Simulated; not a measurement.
# Tl2S4Cr2, a composed functional: a self-consistent calculation at fixed positions

Program: an electronic-structure code (development build), plane waves with its own PAW datasets. The cell is a crystal's, with a point defect. It was generated, and needn't be a real material.

## Input

Lengths are in Å, energies in eV and positions fractional. Keys for the starting density, mixing and convergence are left out.

```yaml
crystal:
  lattice:
    - [5.340912, 3.072894, -0.025202]
    - [-1.792952, 3.094802, 0.022875]
    - [1.730659, 1.050183, 7.35257]
  atoms:
    - { symbol: Tl, position: [0.3301, 0.500257, 0.506701] }
    - { symbol: S, position: [0.831859, 0.002767, 0.485161] }
    - { symbol: S, position: [0.109674, 0.487495, 0.168427] }
    - { symbol: S, position: [0.605382, 0.969801, 0.165499] }
    - { symbol: Cr, position: [0.000885, 0.003009, 0.992946] }
    - { symbol: Cr, position: [0.510906, 0.49303, 0.996241] }
    - { symbol: Tl, position: [0.40273, 0.999052, 0.829079] }
    - { symbol: S, position: [0.883663, 0.473714, 0.820537] }
kpoints:
  mp_grid: { grid: [3, 5, 3], shift: [0.5, 0.0, 0.0] }
magnetization:
  spin_polarized: false
scf:
  occupations: { method: fermi_dirac }
  lower_state_search: "off"
hamiltonian:
  pseudopotentials: { kind: paw }
  xc: { exchange: r2scan, correlation: pbe }
total_charge: -2
basis:
  ecutwfc: 500
```

## Result

- Free energy: -33280.5416 eV per cell, -4160.0677 eV per atom (its zero depends on the PAW datasets)
- Energy extrapolated to zero smearing: -33280.3793 eV per cell
- Valence electrons: 80
- k-points at the start of the run: 23
- Spin: not polarised

Electrons near each atom are the smooth valence density's integral over a sphere (radii in Å: Tl 1.40, S 1.32, Cr 1.40). The spheres may overlap, only waves up to 11 Å⁻¹ are summed, and the values aren't ionic charges.

| Atom | Electrons |
|---|---|
| Tl 1 | 11.27 |
| S 2 | 5.19 |
| S 3 | 5.47 |
| S 4 | 5.52 |
| Cr 5 | 13.59 |
| Cr 6 | 13.96 |
| Tl 7 | 11.75 |
| S 8 | 5.51 |

Long-wave Fourier components of the smooth valence density, as its integral over the cell times exp(-iG·r), in electrons:

| h k l | d, Å | Re | Im |
|---|---|---|---|
| 0 0 1 | 7.360 | 22.0 | 6.62 |
| 1 0 0 | 5.947 | -7.95 | -7.27 |
| 1 0 1 | 5.362 | 3.00 | -0.40 |
| 1 0 -1 | 4.128 | -2.79 | 7.63 |
| 0 0 2 | 3.680 | 22.6 | 5.08 |
| 0 1 0 | 3.576 | 0.00 | -0.84 |
| 1 0 2 | 3.576 | 0.66 | -4.72 |
| 0 1 1 | 3.233 | 7.39 | 2.92 |
| 0 1 -1 | 3.201 | 5.97 | -4.11 |
| 1 -1 0 | 3.074 | 11.9 | 6.18 |
| 1 1 0 | 3.057 | 11.8 | 4.63 |
| 2 0 1 | 3.048 | 13.1 | -6.02 |
| 1 1 1 | 2.980 | 16.1 | -12.0 |
| 2 0 0 | 2.974 | 17.3 | 10.6 |

This state isn't known to be the ground state.
